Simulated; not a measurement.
# Ru2Sb3, r2SCAN: a self-consistent calculation at fixed positions

Program: an electronic-structure code (development build), plane waves with its own PAW datasets. The cell is a crystal's, with a point defect. It was generated, and needn't be a real material.

## Input

Lengths are in Å, energies in eV and positions fractional. Keys for the starting density, mixing and convergence are left out.

```yaml
crystal:
  lattice:
    - [5.956945, 0.013115, -0.006419]
    - [0.014708, 6.671875, 0.00241]
    - [-0.003429, 0.001148, 3.173639]
  atoms:
    - { symbol: Ru, position: [0.993259, 0.002218, 0.065646] }
    - { symbol: Ru, position: [0.484986, 0.509911, 0.520638] }
    - { symbol: Sb, position: [0.776109, 0.672986, 0.897351] }
    - { symbol: Sb, position: [0.619003, 0.123088, 0.399341] }
    - { symbol: Sb, position: [0.350663, 0.843896, 0.533091] }
kpoints:
  mp_grid: { grid: [3, 3, 6], shift: [0.0, 0.0, 0.5] }
magnetization:
  spin_polarized: false
scf:
  occupations: { method: fermi_dirac, width: 0.0638 }
  lower_state_search: "off"
hamiltonian:
  pseudopotentials: { kind: paw }
  xc: r2scan
basis:
  ecutwfc: 500
```

## Result

- Free energy: -31274.6390 eV per cell, -6254.9278 eV per atom (its zero depends on the PAW datasets)
- Energy extrapolated to zero smearing: -31274.6136 eV per cell
- Valence electrons: 77
- k-points at the start of the run: 27
- Spin: not polarised

Electrons near each atom are the smooth valence density's integral over a sphere (radii in Å: Ru 1.40, Sb 1.40). The spheres may overlap, only waves up to 11 Å⁻¹ are summed, and the values aren't ionic charges.

| Atom | Electrons |
|---|---|
| Ru 1 | 15.01 |
| Ru 2 | 15.34 |
| Sb 3 | 13.25 |
| Sb 4 | 13.31 |
| Sb 5 | 13.48 |

Long-wave Fourier components of the smooth valence density, as its integral over the cell times exp(-iG·r), in electrons:

| h k l | d, Å | Re | Im |
|---|---|---|---|
| 0 1 0 | 6.672 | 10.6 | 14.1 |
| 1 0 0 | 5.957 | -14.8 | 10.3 |
| 1 1 0 | 4.453 | 17.8 | -2.14 |
| 1 -1 0 | 4.434 | 11.2 | -4.04 |
| 0 2 0 | 3.336 | 12.2 | -10.2 |
| 0 0 1 | 3.174 | -10.0 | -0.76 |
| 2 0 0 | 2.978 | 8.78 | 5.08 |
| 1 2 0 | 2.916 | 20.2 | -0.75 |
| 1 -2 0 | 2.905 | -18.0 | -4.02 |
| 0 1 1 | 2.867 | -4.69 | -6.73 |
| 0 1 -1 | 2.865 | 14.4 | 13.2 |
| 1 0 -1 | 2.803 | 28.1 | 11.1 |
| 1 0 1 | 2.798 | 28.3 | 8.35 |
| 2 1 0 | 2.724 | -11.8 | -12.2 |

This state isn't known to be the ground state.
